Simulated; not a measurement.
# O2La2Se, PBE: a self-consistent calculation at fixed positions

Program: an electronic-structure code (development build), plane waves with its own PAW datasets. The cell is a known structure type with other elements put in, at an estimated volume. It was generated, and needn't be a real material.

## Input

Lengths are in Å, energies in eV and positions fractional. Keys for the starting density, mixing and convergence are left out.

```yaml
crystal:
  lattice:
    - [4.092592, 0.0, 0.0]
    - [-2.046296, 3.544292, 0.0]
    - [0.0, 0.0, 7.013706]
  atoms:
    - { symbol: O, position: [0.6667, 0.3333, 0.6287] }
    - { symbol: O, position: [0.3333, 0.6667, 0.3713] }
    - { symbol: La, position: [0.66667, 0.33333, 0.27929] }
    - { symbol: La, position: [0.33333, 0.66667, 0.72071] }
    - { symbol: Se, position: [0.0, 0.0, 0.0] }
kpoints:
  mp_grid: { grid: [5, 5, 3], shift: [0.0, 0.0, 0.5] }
magnetization:
  spin_polarized: false
scf:
  occupations: { method: fermi_dirac }
  lower_state_search: "off"
hamiltonian:
  pseudopotentials: { kind: paw }
  xc: pbe
basis:
  ecutwfc: 420
```

## Result

- Free energy: -19114.5896 eV per cell, -3822.9179 eV per atom (its zero depends on the PAW datasets)
- Energy extrapolated to zero smearing: -19114.5896 eV per cell
- Valence electrons: 50
- k-points at the start of the run: 24
- Spin: not polarised

Electrons near each atom are the smooth valence density's integral over a sphere (radii in Å: O 0.95, La 1.40, Se 1.40). The spheres may overlap, only waves up to 11 Å⁻¹ are summed, and the values aren't ionic charges.

| Atom | Electrons |
|---|---|
| O 1 | 5.66 |
| O 2 | 5.66 |
| La 3 | 8.24 |
| La 4 | 8.24 |
| Se 5 | 15.21 |

Long-wave Fourier components of the smooth valence density, as its integral over the cell times exp(-iG·r), in electrons:

| h k l | d, Å | Re | Im |
|---|---|---|---|
| 0 0 1 | 7.014 | 3.67 | 0.00 |
| 0 1 0 | 3.544 | 1.84 | 0.00 |
| 1 0 0 | 3.544 | 1.84 | 0.00 |
| 1 -1 0 | 3.544 | 1.83 | 0.00 |
| 0 0 2 | 3.507 | 2.05 | 0.00 |
| 0 1 1 | 3.163 | 13.9 | 0.00 |
| 0 1 -1 | 3.163 | 17.1 | 0.00 |
| 1 0 1 | 3.163 | 17.1 | 0.00 |
| 1 0 -1 | 3.163 | 13.9 | 0.00 |
| 1 -1 1 | 3.163 | 13.9 | 0.00 |
| 1 -1 -1 | 3.163 | 17.1 | 0.00 |
| 0 1 2 | 2.493 | 7.27 | 0.00 |
| 0 1 -2 | 2.493 | 17.4 | 0.00 |
| 1 0 2 | 2.493 | 17.4 | 0.00 |

This state isn't known to be the ground state.
